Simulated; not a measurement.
# LaZn5Se2Na4, r2SCAN: a self-consistent calculation at fixed positions

Program: an electronic-structure code (development build), plane waves with its own PAW datasets. The cell is a stack of two films. It was generated, and needn't be a real material.

## Input

Lengths are in Å, energies in eV and positions fractional. Keys for the starting density, mixing and convergence are left out.

```yaml
crystal:
  lattice:
    - [5.207143, -0.00073, -0.002927]
    - [-2.602938, -4.503774, 0.007016]
    - [-0.007136, -0.015632, 12.692121]
  atoms:
    - { symbol: La, position: [0.031301, 0.078125, 0.289439] }
    - { symbol: Zn, position: [0.711224, 0.418525, 0.278424] }
    - { symbol: Zn, position: [0.414183, 0.765639, 0.287018] }
    - { symbol: Zn, position: [0.032303, 0.551415, 0.089058] }
    - { symbol: Zn, position: [0.549104, 0.542531, 0.110962] }
    - { symbol: Zn, position: [0.560878, 0.049047, 0.108196] }
    - { symbol: Se, position: [0.149594, 0.202548, 0.564893] }
    - { symbol: Se, position: [0.481411, 0.813321, 0.83861] }
    - { symbol: Na, position: [0.451252, 0.872384, 0.617048] }
    - { symbol: Na, position: [0.817947, 0.526446, 0.928016] }
    - { symbol: Na, position: [0.79306, 0.536097, 0.476093] }
    - { symbol: Na, position: [0.147518, 0.160607, 0.781609] }
kpoints:
  mp_grid: { grid: [4, 4, 2], shift: [0.0, 0.0, 0.5] }
magnetization:
  spin_polarized: false
scf:
  occupations: { method: fermi_dirac, width: 0.0311 }
  lower_state_search: "off"
hamiltonian:
  pseudopotentials: { kind: paw }
  xc: r2scan
basis:
  ecutwfc: 500
```

## Result

- Free energy: -39808.6213 eV per cell, -3317.3851 eV per atom (its zero depends on the PAW datasets)
- Energy extrapolated to zero smearing: -39808.6087 eV per cell
- Valence electrons: 139
- k-points at the start of the run: 16
- Spin: not polarised

Electrons near each atom are the smooth valence density's integral over a sphere (radii in Å: La 1.40, Zn 1.40, Se 1.40, Na 1.40). The spheres may overlap, only waves up to 11 Å⁻¹ are summed, and the values aren't ionic charges.

| Atom | Electrons |
|---|---|
| La 1 | 8.22 |
| Zn 2 | 11.36 |
| Zn 3 | 11.28 |
| Zn 4 | 11.27 |
| Zn 5 | 11.33 |
| Zn 6 | 11.27 |
| Se 7 | 14.99 |
| Se 8 | 14.96 |
| Na 9 | 8.24 |
| Na 10 | 8.37 |
| Na 11 | 8.28 |
| Na 12 | 8.24 |

Long-wave Fourier components of the smooth valence density, as its integral over the cell times exp(-iG·r), in electrons:

| h k l | d, Å | Re | Im |
|---|---|---|---|
| 0 0 1 | 12.692 | 9.08 | -17.5 |
| 0 0 2 | 6.346 | -8.77 | -12.2 |
| 1 0 0 | 4.509 | -16.6 | 1.49 |
| 1 -1 0 | 4.508 | -7.55 | 4.96 |
| 0 1 0 | 4.504 | -7.95 | 6.30 |
| 1 -1 -1 | 4.251 | -5.17 | -9.93 |
| 1 0 1 | 4.249 | 5.33 | 15.6 |
| 1 0 -1 | 4.248 | -29.8 | 7.79 |
| 0 1 1 | 4.248 | -10.9 | 32.3 |
| 1 -1 1 | 4.245 | -30.7 | 8.27 |
| 0 1 -1 | 4.242 | -11.7 | -4.67 |
| 0 0 3 | 4.231 | -17.1 | 11.0 |
| 1 -1 -2 | 3.679 | -1.78 | -14.1 |
| 0 1 2 | 3.677 | -26.4 | -7.10 |

This state isn't known to be the ground state.
